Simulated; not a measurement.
# Ni2DySi2, PBE: a self-consistent calculation at fixed positions

Program: an electronic-structure code (development build), plane waves with its own PAW datasets. The cell is a known structure type with other elements put in, then strained and with its atoms displaced. It was generated, and needn't be a real material.

## Input

Lengths are in Å, energies in eV and positions fractional. Keys for the starting density, mixing and convergence are left out.

```yaml
crystal:
  lattice:
    - [0.036825, 4.090145, 0.041227]
    - [4.068719, 0.036825, 0.001264]
    - [2.051279, 2.014782, -4.742879]
  atoms:
    - { symbol: Ni, position: [0.744901, 0.263673, 0.506664], spin: 2.0 }
    - { symbol: Ni, position: [0.253454, 0.760013, 0.49382], spin: 2.0 }
    - { symbol: Dy, position: [0.101582, 0.085191, 0.003503], spin: 5.0 }
    - { symbol: Si, position: [0.348608, 0.28922, 0.261101] }
    - { symbol: Si, position: [0.646119, 0.615271, 0.732559] }
kpoints:
  mp_grid: { grid: [5, 5, 4], shift: [0.5, 0.5, 0.0] }
magnetization:
  spin_polarized: true
scf:
  occupations: { method: fermi_dirac, width: 0.0135 }
hamiltonian:
  pseudopotentials: { kind: paw }
  xc: pbe
basis:
  ecutwfc: 420
```

## Result

- Free energy: -23558.1584 eV per cell, -4711.6317 eV per atom (its zero depends on the PAW datasets)
- Energy extrapolated to zero smearing: -23558.1546 eV per cell
- Valence electrons: 64
- k-points at the start of the run: 51
- Spin: collinear
- Total spin moment of the cell: about 4.8 μB

Electrons near each atom are the smooth valence density's integral over a sphere (radii in Å: Ni 1.38, Dy 1.40, Si 1.40). The spheres may overlap, only waves up to 11 Å⁻¹ are summed, and the values aren't ionic charges. The spin moments are the program's own, from other spheres that don't overlap.

| Atom | Electrons | Spin moment, μB |
|---|---|---|
| Ni 1 | 17.89 | -0.01 |
| Ni 2 | 18.03 | 0.00 |
| Dy 3 | 17.98 | 4.67 |
| Si 4 | 4.05 | 0.00 |
| Si 5 | 3.72 | -0.01 |

Long-wave Fourier components of the smooth valence density, as its integral over the cell times exp(-iG·r), in electrons:

| h k l | d, Å | Re | Im |
|---|---|---|---|
| 0 0 1 | 4.763 | -16.2 | -0.33 |
| 1 0 0 | 3.785 | 8.69 | -8.79 |
| 0 1 0 | 3.742 | 10.3 | -7.98 |
| 0 1 1 | 3.741 | 11.1 | -8.76 |
| 1 0 1 | 3.730 | 8.29 | -9.02 |
| 1 1 1 | 2.910 | -20.6 | -8.77 |
| 1 -1 0 | 2.858 | -12.6 | -3.97 |
| 1 0 -1 | 2.533 | 11.6 | -6.33 |
| 0 1 -1 | 2.504 | 9.62 | -4.97 |
| 0 1 2 | 2.503 | 7.42 | -5.48 |
| 1 1 0 | 2.500 | 28.3 | -11.8 |
| 1 0 2 | 2.484 | 10.4 | -6.73 |
| 1 1 2 | 2.467 | 28.2 | -11.6 |
| 1 -1 -1 | 2.466 | 34.9 | 1.18 |

This state isn't known to be the ground state. An open f shell has many self-consistent states, and a run often ends in a higher one.
